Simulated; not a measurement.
# Si4Fe4U4, PBE: a self-consistent calculation at fixed positions

Program: an electronic-structure code (development build), plane waves with its own PAW datasets. The cell matches entry 1531075 of the Crystallography Open Database, at 1.016 times its volume per atom.

## Input

Lengths are in Å, energies in eV and positions fractional. Keys for the starting density, mixing and convergence are left out.

```yaml
crystal:
  lattice:
    - [7.034108, 0.0, 0.0]
    - [0.0, 4.082115, 0.0]
    - [0.0, 0.0, 6.893346]
  atoms:
    - { symbol: Si, position: [0.1969, 0.25, 0.1115] }
    - { symbol: Si, position: [0.3031, 0.75, 0.6115] }
    - { symbol: Si, position: [0.6969, 0.25, 0.3885] }
    - { symbol: Si, position: [0.8031, 0.75, 0.8885] }
    - { symbol: Fe, position: [0.3601, 0.25, 0.4232] }
    - { symbol: Fe, position: [0.1399, 0.75, 0.9232] }
    - { symbol: Fe, position: [0.8601, 0.25, 0.0768] }
    - { symbol: Fe, position: [0.6399, 0.75, 0.5768] }
    - { symbol: U, position: [0.0086, 0.25, 0.676] }
    - { symbol: U, position: [0.4914, 0.75, 0.176] }
    - { symbol: U, position: [0.5086, 0.25, 0.824] }
    - { symbol: U, position: [0.9914, 0.75, 0.324] }
kpoints:
  mp_grid: { grid: [3, 5, 3], shift: [0.0, 0.5, 0.5] }
magnetization:
  spin_polarized: false
scf:
  occupations: { method: fermi_dirac }
  lower_state_search: "off"
hamiltonian:
  pseudopotentials: { kind: paw }
  xc: pbe
basis:
  ecutwfc: 420
```

## Result

- Free energy: -76832.2190 eV per cell, -6402.6849 eV per atom (its zero depends on the PAW datasets)
- Energy extrapolated to zero smearing: -76831.8069 eV per cell
- Valence electrons: 136
- k-points at the start of the run: 12
- Spin: not polarised

Electrons near each atom are the smooth valence density's integral over a sphere (radii in Å: Si 1.40, Fe 1.40, U 1.40). The spheres may overlap, only waves up to 11 Å⁻¹ are summed, and the values aren't ionic charges.

| Atom | Electrons |
|---|---|
| Si 1 | 3.77 |
| Si 2 | 3.77 |
| Si 3 | 3.77 |
| Si 4 | 3.77 |
| Fe 5 | 16.07 |
| Fe 6 | 16.07 |
| Fe 7 | 16.07 |
| Fe 8 | 16.07 |
| U 9 | 11.03 |
| U 10 | 11.03 |
| U 11 | 11.03 |
| U 12 | 11.03 |

Long-wave Fourier components of the smooth valence density, as the integral over the cell of the density times exp(-iG·r), in electrons:

| h k l | d, Å | Re | Im |
|---|---|---|---|
| 1 0 1 | 4.923 | 16.9 | 0.00 |
| 1 0 -1 | 4.923 | 16.9 | 0.00 |
| 2 0 0 | 3.517 | 13.0 | 0.00 |
| 0 1 1 | 3.512 | -2.78 | 0.00 |
| 0 1 -1 | 3.512 | 2.78 | 0.00 |
| 0 0 2 | 3.447 | 13.0 | 0.00 |
| 1 1 1 | 3.142 | 29.1 | 0.00 |
| 1 1 -1 | 3.142 | 29.1 | 0.00 |
| 1 -1 1 | 3.142 | -29.1 | 0.00 |
| 1 -1 -1 | 3.142 | -29.1 | 0.00 |
| 2 0 1 | 3.133 | 21.8 | 0.00 |
| 2 0 -1 | 3.133 | -21.8 | 0.00 |
| 1 0 2 | 3.095 | 24.1 | 0.00 |
| 1 0 -2 | 3.095 | -24.1 | 0.00 |

This state isn't known to be the ground state. Spin polarisation was switched off, and a magnetic state may lie much lower.
